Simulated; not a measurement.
# Rh3Sc, r2SCAN with spin-orbit coupling: a self-consistent calculation at fixed positions

Program: an electronic-structure code (development build), plane waves with its own PAW datasets. The cell is strained, with displaced atoms. It was generated, and needn't be a real material.

## Input

Lengths are in Å, energies in eV and positions fractional. Keys for the starting density, mixing and convergence are left out.

```yaml
crystal:
  lattice:
    - [4.031444, 0.009664, 0.007105]
    - [0.009664, 4.053437, -0.012402]
    - [0.007105, -0.012402, 4.019902]
  atoms:
    - { symbol: Rh, position: [0.008396, 0.490717, 0.479109], spin: 1, spin_axis: [0.00177, -0.00309, 0.99999] }
    - { symbol: Rh, position: [0.493413, 0.997077, 0.499205], spin: 1, spin_axis: [0.00177, -0.00309, 0.99999] }
    - { symbol: Rh, position: [0.500934, 0.533995, 0.000872], spin: 1, spin_axis: [0.00177, -0.00309, 0.99999] }
    - { symbol: Sc, position: [0.986334, 0.015664, 0.97554] }
kpoints:
  mp_grid: { grid: [5, 5, 5], shift: [0.0, 0.5, 0.0] }
magnetization:
  noncollinear: true
  spin_orbit: true
scf:
  occupations: { method: fermi_dirac }
hamiltonian:
  pseudopotentials: { kind: paw_fr }
  xc: r2scan
basis:
  ecutwfc: 500
```

## Result

- Free energy: -21367.3243 eV per cell, -5341.8311 eV per atom (its zero depends on the PAW datasets)
- Energy extrapolated to zero smearing: -21367.2588 eV per cell
- Valence electrons: 62
- k-points at the start of the run: 125
- Spin: spinor wavefunctions, with every site's spin moment under 0.01 μB

Electrons near each atom are the smooth valence density's integral over a sphere (radii in Å: Rh 1.40, Sc 1.40). The spheres may overlap, only waves up to 11 Å⁻¹ are summed, and the values aren't ionic charges.

| Atom | Electrons |
|---|---|
| Rh 1 | 16.20 |
| Rh 2 | 16.21 |
| Rh 3 | 16.21 |
| Sc 4 | 9.63 |

Long-wave Fourier components of the smooth valence density, as the integral over the cell of the density times exp(-iG·r), in electrons:

| h k l | d, Å | Re | Im |
|---|---|---|---|
| 0 1 0 | 4.053 | -4.97 | 1.48 |
| 1 0 0 | 4.031 | -5.28 | -0.47 |
| 0 0 1 | 4.020 | -5.22 | -0.63 |
| 1 1 0 | 2.865 | -4.50 | -3.00 |
| 0 1 -1 | 2.863 | -4.26 | -0.27 |
| 1 0 1 | 2.852 | -4.41 | 1.22 |
| 1 -1 0 | 2.852 | -4.51 | 4.14 |
| 0 1 1 | 2.845 | -4.19 | 4.27 |
| 1 0 -1 | 2.841 | -4.09 | 1.85 |
| 1 1 -1 | 2.335 | 29.3 | -3.14 |
| 1 -1 1 | 2.333 | 29.1 | 3.67 |
| 1 1 1 | 2.331 | 29.2 | 0.50 |
| 1 -1 -1 | 2.318 | 28.9 | 0.06 |
| 0 2 0 | 2.027 | 23.8 | -2.56 |

This state isn't known to be the ground state.
